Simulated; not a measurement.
# CoGeCa3, PBE: a self-consistent calculation at fixed positions

Program: an electronic-structure code (development build), plane waves with its own PAW datasets. The cell is a known structure type with other elements put in, at an estimated volume. It was generated, and needn't be a real material.

## Input

Lengths are in Å, energies in eV and positions fractional. Keys for the starting density, mixing and convergence are left out.

```yaml
crystal:
  lattice:
    - [4.841323, 0.0, 0.0]
    - [0.0, 4.841323, 0.0]
    - [0.0, 0.0, 4.841323]
  atoms:
    - { symbol: Co, position: [0.5, 0.5, 0.5] }
    - { symbol: Ge, position: [0.0, 0.0, 0.0] }
    - { symbol: Ca, position: [0.0, 0.5, 0.5] }
    - { symbol: Ca, position: [0.5, 0.0, 0.5] }
    - { symbol: Ca, position: [0.5, 0.5, 0.0] }
kpoints:
  mp_grid: { grid: [4, 4, 4], shift: [0.5, 0.5, 0.5] }
magnetization:
  spin_polarized: false
scf:
  occupations: { method: fermi_dirac }
  lower_state_search: "off"
hamiltonian:
  pseudopotentials: { kind: paw }
  xc: pbe
basis:
  ecutwfc: 420
```

## Result

- Free energy: -14870.1636 eV per cell, -2974.0327 eV per atom (its zero depends on the PAW datasets)
- Energy extrapolated to zero smearing: -14870.0678 eV per cell
- Valence electrons: 61
- k-points at the start of the run: 4
- Spin: not polarised

Electrons near each atom are the smooth valence density's integral over a sphere (radii in Å: Co 1.39, Ge 1.40, Ca 1.40). The spheres may overlap, only waves up to 11 Å⁻¹ are summed, and the values aren't ionic charges.

| Atom | Electrons |
|---|---|
| Co 1 | 17.06 |
| Ge 2 | 12.67 |
| Ca 3 | 8.74 |
| Ca 4 | 8.74 |
| Ca 5 | 8.74 |

Long-wave Fourier components of the smooth valence density, as its integral over the cell times exp(-iG·r), in electrons:

| h k l | d, Å | Re | Im |
|---|---|---|---|
| 0 0 1 | 4.841 | -10.9 | 0.00 |
| 0 1 0 | 4.841 | -10.9 | 0.00 |
| 1 0 0 | 4.841 | -10.9 | 0.00 |
| 0 1 1 | 3.423 | 17.8 | 0.00 |
| 0 1 -1 | 3.423 | 17.8 | 0.00 |
| 1 0 1 | 3.423 | 17.8 | 0.00 |
| 1 0 -1 | 3.423 | 17.8 | 0.00 |
| 1 1 0 | 3.423 | 17.8 | 0.00 |
| 1 -1 0 | 3.423 | 17.8 | 0.00 |
| 1 1 1 | 2.795 | 12.9 | 0.00 |
| 1 1 -1 | 2.795 | 12.9 | 0.00 |
| 1 -1 1 | 2.795 | 12.9 | 0.00 |
| 1 -1 -1 | 2.795 | 12.9 | 0.00 |
| 0 0 2 | 2.421 | 33.3 | 0.00 |

This state isn't known to be the ground state.
